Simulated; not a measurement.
# Cu2P2, r2SCAN: a self-consistent calculation at fixed positions

Program: an electronic-structure code (development build), plane waves with its own PAW datasets. The cell is a known structure type with other elements put in, at an estimated volume. It was generated, and needn't be a real material.

## Input

Lengths are in Å, energies in eV and positions fractional. Keys for the starting density, mixing and convergence are left out.

```yaml
crystal:
  lattice:
    - [4.80969246, 2.40484623, 2.40484623]
    - [2.40484623, 4.80969246, 2.40484623]
    - [2.40484623, 2.40484623, 4.80969246]
  atoms:
    - { symbol: Cu, position: [0.0, 0.0, 0.0], spin: 2.0 }
    - { symbol: Cu, position: [0.5, 0.5, 0.5], spin: 2.0 }
    - { symbol: P, position: [0.25, 0.25, 0.25] }
    - { symbol: P, position: [0.75, 0.75, 0.75] }
kpoints:
  mp_grid: { grid: [6, 6, 6], shift: [0.5, 0.5, 0.5] }
magnetization:
  spin_polarized: true
scf:
  occupations: { method: fermi_dirac, width: 0.0831 }
hamiltonian:
  pseudopotentials: { kind: paw }
  xc: r2scan
basis:
  ecutwfc: 500
```

## Result

- Free energy: -14779.9657 eV per cell, -3694.9914 eV per atom (its zero depends on the PAW datasets)
- Energy extrapolated to zero smearing: -14779.9400 eV per cell
- Valence electrons: 48
- k-points at the start of the run: 28
- Spin: collinear, with every site's spin moment under 0.01 μB

Electrons near each atom are the smooth valence density's integral over a sphere (radii in Å: Cu 1.40, P 1.39). The spheres may overlap, only waves up to 11 Å⁻¹ are summed, and the values aren't ionic charges.

| Atom | Electrons |
|---|---|
| Cu 1 | 18.82 |
| Cu 2 | 18.82 |
| P 3 | 4.60 |
| P 4 | 4.60 |

Long-wave Fourier components of the smooth valence density, as its integral over the cell times exp(-iG·r), in electrons:

| h k l | d, Å | Re | Im |
|---|---|---|---|
| 2 2 2 | 2.777 | 25.2 | 0.00 |
| 0 1 1 | 2.777 | 25.1 | 0.00 |
| 1 0 1 | 2.777 | 25.1 | 0.00 |
| 1 1 0 | 2.777 | 25.1 | 0.00 |
| 1 1 2 | 2.405 | 27.6 | 0.00 |
| 1 2 1 | 2.405 | 27.6 | 0.00 |
| 2 1 1 | 2.405 | 27.6 | 0.00 |
| 3 2 3 | 1.700 | 19.6 | 0.00 |
| 3 3 2 | 1.700 | 19.6 | 0.00 |
| 2 3 3 | 1.700 | 19.6 | 0.00 |
| 0 1 -1 | 1.700 | 19.6 | 0.00 |
| 1 0 -1 | 1.700 | 19.6 | 0.00 |
| 1 -1 0 | 1.700 | 19.6 | 0.00 |
| 3 3 4 | 1.450 | 16.9 | 0.00 |

This state isn't known to be the ground state.
